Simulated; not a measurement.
# Pd, revPBE: a self-consistent calculation at fixed positions

Program: an electronic-structure code (development build), plane waves with its own PAW datasets. The cell is a known structure type with other elements put in, then strained and with its atoms displaced. It was generated, and needn't be a real material.

## Input

Lengths are in Å, energies in eV and positions fractional. Keys for the starting density, mixing and convergence are left out.

```yaml
crystal:
  lattice:
    - [0.153195, 1.818901, 1.874188]
    - [1.876056, 0.071178, 1.956205]
    - [1.889878, 1.914741, 0.057356]
  atoms:
    - { symbol: Pd, position: [0.064839, 0.937674, 0.125823] }
kpoints:
  mp_grid: { grid: [9, 8, 8], shift: [0.0, 0.0, 0.5] }
magnetization:
  spin_polarized: false
scf:
  occupations: { method: cold, width: 0.1276 }
  lower_state_search: "off"
hamiltonian:
  pseudopotentials: { kind: paw }
  xc: revpbe
basis:
  ecutwfc: 420
```

## Result

- Free energy: -6977.7192 eV per cell, -6977.7192 eV per atom (its zero depends on the PAW datasets)
- Energy extrapolated to zero smearing: -6977.7186 eV per cell
- Valence electrons: 18
- k-points at the start of the run: 288
- Spin: not polarised

Electrons near each atom are the smooth valence density's integral over a sphere (radii in Å: Pd 1.40). The spheres may overlap, only waves up to 11 Å⁻¹ are summed, and the values aren't ionic charges.

| Atom | Electrons |
|---|---|
| Pd 1 | 17.87 |

Long-wave Fourier components of the smooth valence density, as its integral over the cell times exp(-iG·r), in electrons:

| h k l | d, Å | Re | Im |
|---|---|---|---|
| 1 1 1 | 2.234 | 5.95 | -6.20 |
| 0 0 1 | 2.144 | 5.74 | -5.80 |
| 0 1 0 | 2.117 | 7.41 | 3.06 |
| 1 0 0 | 1.996 | 6.77 | -2.92 |
| 1 1 0 | 1.882 | 6.72 | -0.11 |
| 1 0 1 | 1.825 | 2.32 | -5.94 |
| 0 1 1 | 1.797 | 5.72 | -2.41 |
| 1 2 1 | 1.352 | 2.88 | -1.27 |
| 1 1 2 | 1.344 | -0.08 | -3.08 |
| 0 1 -1 | 1.323 | 1.12 | 2.73 |
| 2 1 1 | 1.298 | 0.97 | -2.59 |
| 1 0 -1 | 1.253 | 2.27 | 0.91 |
| 1 -1 0 | 1.225 | 1.57 | -1.61 |
| 2 2 1 | 1.157 | 1.18 | -1.27 |

This state isn't known to be the ground state.
